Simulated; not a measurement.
# Sn8Ru2Li2, PBEsol: a self-consistent calculation at fixed positions

Program: an electronic-structure code (development build), plane waves with its own PAW datasets. The cell is strained, with displaced atoms. It was generated, and needn't be a real material.

## Input

Lengths are in Å, energies in eV and positions fractional. Keys for the starting density, mixing and convergence are left out.

```yaml
crystal:
  lattice:
    - [0.043354, 6.759821, -0.00191]
    - [6.770506, 0.043354, -0.026487]
    - [3.429255, 3.403198, -5.580232]
  atoms:
    - { symbol: Sn, position: [0.68446, 0.51745, 0.283463] }
    - { symbol: Sn, position: [0.549766, 0.05491, 0.217591] }
    - { symbol: Sn, position: [0.009362, 0.174956, 0.27513] }
    - { symbol: Sn, position: [0.17418, 0.726509, 0.288114] }
    - { symbol: Sn, position: [0.819041, 0.282242, 0.686153] }
    - { symbol: Sn, position: [0.962448, 0.797267, 0.712022] }
    - { symbol: Sn, position: [0.473828, 0.011803, 0.721935] }
    - { symbol: Sn, position: [0.310978, 0.465549, 0.751943] }
    - { symbol: Ru, position: [0.279259, 0.258344, 0.483949] }
    - { symbol: Ru, position: [0.738811, 0.737342, 0.490007] }
    - { symbol: Li, position: [0.974771, 0.961478, 0.013976] }
    - { symbol: Li, position: [0.512865, 0.516608, 0.991095] }
kpoints:
  mp_grid: { grid: [3, 3, 3], shift: [0.5, 0.5, 0.0] }
magnetization:
  spin_polarized: false
scf:
  occupations: { method: fermi_dirac }
  lower_state_search: "off"
hamiltonian:
  pseudopotentials: { kind: paw }
  xc: pbesol
basis:
  ecutwfc: 420
```

## Result

- Free energy: -59639.1535 eV per cell, -4969.9295 eV per atom (its zero depends on the PAW datasets)
- Energy extrapolated to zero smearing: -59639.0824 eV per cell
- Valence electrons: 150
- k-points at the start of the run: 14
- Spin: not polarised

Electrons near each atom are the smooth valence density's integral over a sphere (radii in Å: Sn 1.40, Ru 1.40, Li 1.40). The spheres may overlap, only waves up to 11 Å⁻¹ are summed, and the values aren't ionic charges.

| Atom | Electrons |
|---|---|
| Sn 1 | 12.36 |
| Sn 2 | 12.23 |
| Sn 3 | 12.30 |
| Sn 4 | 12.31 |
| Sn 5 | 12.34 |
| Sn 6 | 12.26 |
| Sn 7 | 12.30 |
| Sn 8 | 12.26 |
| Ru 9 | 15.12 |
| Ru 10 | 15.22 |
| Li 11 | 2.90 |
| Li 12 | 2.83 |

Long-wave Fourier components of the smooth valence density, as its integral over the cell times exp(-iG·r), in electrons:

| h k l | d, Å | Re | Im |
|---|---|---|---|
| 0 1 1 | 5.805 | 4.82 | -1.37 |
| 1 0 1 | 5.779 | -0.49 | -4.63 |
| 1 0 0 | 5.776 | -1.95 | 4.62 |
| 0 1 0 | 5.764 | 2.40 | -4.35 |
| 0 0 1 | 5.566 | -36.3 | -2.80 |
| 1 1 1 | 4.814 | 1.50 | -2.57 |
| 1 -1 0 | 4.753 | 10.7 | -6.36 |
| 1 1 2 | 3.652 | -16.9 | -2.73 |
| 1 1 0 | 3.630 | -11.1 | 7.26 |
| 1 -1 -1 | 3.624 | -12.6 | 4.94 |
| 1 -1 1 | 3.605 | -18.7 | 3.27 |
| 0 2 1 | 3.385 | 3.23 | 1.80 |
| 2 0 1 | 3.380 | -12.7 | -2.93 |
| 0 1 2 | 3.265 | -9.14 | -6.72 |

This state isn't known to be the ground state.
